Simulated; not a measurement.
# Os2Mg2Na2, PBE: a self-consistent calculation at fixed positions

Program: an electronic-structure code (development build), plane waves with its own PAW datasets. The cell is a known structure type with other elements put in, then strained and with its atoms displaced. It was generated, and needn't be a real material.

## Input

Lengths are in Å, energies in eV and positions fractional. Keys for the starting density, mixing and convergence are left out.

```yaml
crystal:
  lattice:
    - [4.264783, 0.008367, 0.008611]
    - [0.008367, 4.260226, -0.008988]
    - [0.013901, -0.014508, 6.904319]
  atoms:
    - { symbol: Os, position: [0.232181, 0.257684, 0.228443] }
    - { symbol: Os, position: [0.740908, 0.765102, 0.807399] }
    - { symbol: Mg, position: [0.74324, 0.21373, 0.007163] }
    - { symbol: Mg, position: [0.237722, 0.738648, 0.009396] }
    - { symbol: Na, position: [0.243974, 0.236472, 0.622867] }
    - { symbol: Na, position: [0.756469, 0.742155, 0.370114] }
kpoints:
  mp_grid: { grid: [4, 4, 3], shift: [0.5, 0.0, 0.0] }
magnetization:
  spin_polarized: false
scf:
  occupations: { method: fermi_dirac }
  lower_state_search: "off"
hamiltonian:
  pseudopotentials: { kind: paw }
  xc: pbe
basis:
  ecutwfc: 420
```

## Result

- Free energy: -29581.9865 eV per cell, -4930.3311 eV per atom (its zero depends on the PAW datasets)
- Energy extrapolated to zero smearing: -29581.7862 eV per cell
- Valence electrons: 70
- k-points at the start of the run: 24
- Spin: not polarised

Electrons near each atom are the smooth valence density's integral over a sphere (radii in Å: Os 1.40, Mg 1.40, Na 1.40). The spheres may overlap, only waves up to 11 Å⁻¹ are summed, and the values aren't ionic charges.

| Atom | Electrons |
|---|---|
| Os 1 | 14.70 |
| Os 2 | 14.75 |
| Mg 3 | 9.49 |
| Mg 4 | 9.43 |
| Na 5 | 8.35 |
| Na 6 | 8.35 |

Long-wave Fourier components of the smooth valence density, as its integral over the cell times exp(-iG·r), in electrons:

| h k l | d, Å | Re | Im |
|---|---|---|---|
| 0 0 1 | 6.904 | 13.7 | -2.01 |
| 1 0 0 | 4.265 | 1.54 | 0.09 |
| 0 1 0 | 4.260 | 2.12 | 0.17 |
| 1 0 1 | 3.635 | -10.8 | 0.80 |
| 0 1 -1 | 3.632 | 11.8 | 0.61 |
| 1 0 -1 | 3.622 | 10.4 | 4.43 |
| 0 1 1 | 3.619 | -9.10 | 4.88 |
| 0 0 2 | 3.452 | -2.90 | 2.52 |
| 1 1 0 | 3.020 | -17.7 | 1.87 |
| 1 -1 0 | 3.008 | 17.2 | 3.24 |
| 1 1 -1 | 2.767 | 18.3 | 3.51 |
| 1 1 1 | 2.767 | 18.0 | 3.50 |
| 1 -1 1 | 2.764 | -18.4 | 2.57 |
| 1 -1 -1 | 2.752 | -18.4 | 2.43 |

This state isn't known to be the ground state.
